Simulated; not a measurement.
# Mg4As4S4, PBE: a self-consistent calculation at fixed positions

Program: an electronic-structure code (development build), plane waves with its own PAW datasets. The cell is a known structure type with other elements put in, then strained and with its atoms displaced. It was generated, and needn't be a real material.

## Input

Lengths are in Å, energies in eV and positions fractional. Keys for the starting density, mixing and convergence are left out.

```yaml
crystal:
  lattice:
    - [5.910718, 0.014105, 0.189451]
    - [0.013925, 5.670578, -0.064785]
    - [-2.072686, -0.066596, 5.409631]
  atoms:
    - { symbol: Mg, position: [0.271608, 0.996333, 0.293764] }
    - { symbol: Mg, position: [0.722457, 0.997637, 0.70939] }
    - { symbol: Mg, position: [0.277574, 0.500006, 0.785409] }
    - { symbol: Mg, position: [0.72215, 0.498292, 0.209723] }
    - { symbol: As, position: [0.15575, 0.372573, 0.368309] }
    - { symbol: As, position: [0.845333, 0.623735, 0.646145] }
    - { symbol: As, position: [0.155311, 0.120048, 0.862725] }
    - { symbol: As, position: [0.849658, 0.870235, 0.136985] }
    - { symbol: S, position: [0.341303, 0.62954, 0.171745] }
    - { symbol: S, position: [0.651551, 0.364121, 0.826532] }
    - { symbol: S, position: [0.341147, 0.864594, 0.676859] }
    - { symbol: S, position: [0.654819, 0.131769, 0.325296] }
kpoints:
  mp_grid: { grid: [3, 3, 4], shift: [0.5, 0.5, 0.0] }
magnetization:
  spin_polarized: false
scf:
  occupations: { method: fermi_dirac }
  lower_state_search: "off"
hamiltonian:
  pseudopotentials: { kind: paw }
  xc: pbe
basis:
  ecutwfc: 420
```

## Result

- Free energy: -30726.1035 eV per cell, -2560.5086 eV per atom (its zero depends on the PAW datasets)
- Energy extrapolated to zero smearing: -30725.9971 eV per cell
- Valence electrons: 124
- k-points at the start of the run: 19
- Spin: not polarised

Electrons near each atom are the smooth valence density's integral over a sphere (radii in Å: Mg 1.40, As 1.40, S 1.32). The spheres may overlap, only waves up to 11 Å⁻¹ are summed, and the values aren't ionic charges.

| Atom | Electrons |
|---|---|
| Mg 1 | 9.96 |
| Mg 2 | 9.96 |
| Mg 3 | 10.03 |
| Mg 4 | 9.95 |
| As 5 | 14.23 |
| As 6 | 14.21 |
| As 7 | 14.24 |
| As 8 | 14.22 |
| S 9 | 5.58 |
| S 10 | 5.60 |
| S 11 | 5.62 |
| S 12 | 5.56 |

Long-wave Fourier components of the smooth valence density, as its integral over the cell times exp(-iG·r), in electrons:

| h k l | d, Å | Re | Im |
|---|---|---|---|
| 0 1 0 | 5.669 | 0.02 | 0.54 |
| 1 0 0 | 5.587 | 13.5 | -0.53 |
| 0 0 1 | 5.472 | -0.05 | 0.93 |
| 1 0 -1 | 4.768 | 0.32 | 1.11 |
| 1 -1 0 | 3.986 | 18.5 | -1.14 |
| 0 1 -1 | 3.983 | 9.06 | 1.15 |
| 1 1 0 | 3.973 | -17.3 | 0.05 |
| 0 1 1 | 3.893 | 8.51 | 0.70 |
| 1 1 -1 | 3.680 | 18.3 | 0.79 |
| 1 -1 -1 | 3.619 | 18.3 | -1.26 |
| 1 0 1 | 3.393 | 0.08 | 0.70 |
| 1 -1 1 | 2.932 | 8.47 | -1.46 |
| 2 0 -1 | 2.903 | 1.23 | 1.24 |
| 1 1 1 | 2.891 | 8.42 | -0.81 |

This state isn't known to be the ground state.
